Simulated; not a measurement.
# O6B2Rb2Na4, PBE: a self-consistent calculation at fixed positions

Program: an electronic-structure code (development build), plane waves with its own PAW datasets. The cell is a known structure type with other elements put in, then strained and with its atoms displaced. It was generated, and needn't be a real material.

## Input

Lengths are in Å, energies in eV and positions fractional. Keys for the starting density, mixing and convergence are left out.

```yaml
crystal:
  lattice:
    - [6.268585, -0.200373, 0.003987]
    - [-0.185446, 5.560947, 0.187254]
    - [0.003566, 0.180929, 5.284452]
  atoms:
    - { symbol: O, position: [0.264353, 0.955763, 0.672038] }
    - { symbol: O, position: [0.231726, 0.556397, 0.631091] }
    - { symbol: O, position: [0.73687, 0.046163, 0.342443] }
    - { symbol: O, position: [0.748372, 0.464252, 0.369952] }
    - { symbol: B, position: [0.245411, 0.748218, 0.779987] }
    - { symbol: B, position: [0.742528, 0.236632, 0.224191] }
    - { symbol: O, position: [0.276639, 0.766926, 0.021156] }
    - { symbol: O, position: [0.756827, 0.251277, 0.968996] }
    - { symbol: Rb, position: [0.731851, 0.769428, 0.850142] }
    - { symbol: Rb, position: [0.231513, 0.237276, 0.118327] }
    - { symbol: Na, position: [0.497497, 0.751621, 0.365229] }
    - { symbol: Na, position: [0.999721, 0.766332, 0.371863] }
    - { symbol: Na, position: [0.019378, 0.243802, 0.620501] }
    - { symbol: Na, position: [0.51903, 0.234926, 0.644234] }
kpoints:
  mp_grid: { grid: [3, 3, 4], shift: [0.5, 0.0, 0.0] }
magnetization:
  spin_polarized: false
scf:
  occupations: { method: fermi_dirac }
  lower_state_search: "off"
hamiltonian:
  pseudopotentials: { kind: paw }
  xc: pbe
basis:
  ecutwfc: 420
```

## Result

- Free energy: -16205.8325 eV per cell, -1157.5595 eV per atom (its zero depends on the PAW datasets)
- Energy extrapolated to zero smearing: -16205.8325 eV per cell
- Valence electrons: 96
- k-points at the start of the run: 19
- Spin: not polarised

Electrons near each atom are the smooth valence density's integral over a sphere (radii in Å: O 0.95, B 1.15, Rb 1.40, Na 1.40). The spheres may overlap, only waves up to 11 Å⁻¹ are summed, and the values aren't ionic charges.

| Atom | Electrons |
|---|---|
| O 1 | 6.01 |
| O 2 | 5.88 |
| O 3 | 6.07 |
| O 4 | 5.75 |
| B 5 | 6.45 |
| B 6 | 6.00 |
| O 7 | 5.93 |
| O 8 | 5.87 |
| Rb 9 | 7.50 |
| Rb 10 | 7.51 |
| Na 11 | 8.58 |
| Na 12 | 8.49 |
| Na 13 | 8.54 |
| Na 14 | 8.56 |

Long-wave Fourier components of the smooth valence density, as its integral over the cell times exp(-iG·r), in electrons:

| h k l | d, Å | Re | Im |
|---|---|---|---|
| 1 0 0 | 6.258 | -1.17 | -0.01 |
| 0 1 0 | 5.543 | 3.96 | 0.61 |
| 0 0 1 | 5.275 | -14.0 | 1.54 |
| 1 -1 0 | 4.291 | -10.3 | 1.78 |
| 1 0 1 | 4.043 | 8.50 | -1.90 |
| 1 0 -1 | 4.024 | -11.5 | -0.38 |
| 1 1 0 | 4.021 | 7.62 | -2.59 |
| 0 1 1 | 3.958 | 9.07 | -0.59 |
| 0 1 -1 | 3.698 | -5.93 | -1.64 |
| 1 -1 -1 | 3.412 | -1.51 | 2.18 |
| 1 1 1 | 3.282 | 0.77 | -3.09 |
| 1 -1 1 | 3.251 | 1.06 | -0.87 |
| 2 0 0 | 3.129 | -12.5 | -4.37 |
| 1 1 -1 | 3.120 | 1.43 | -0.72 |

This state isn't known to be the ground state.
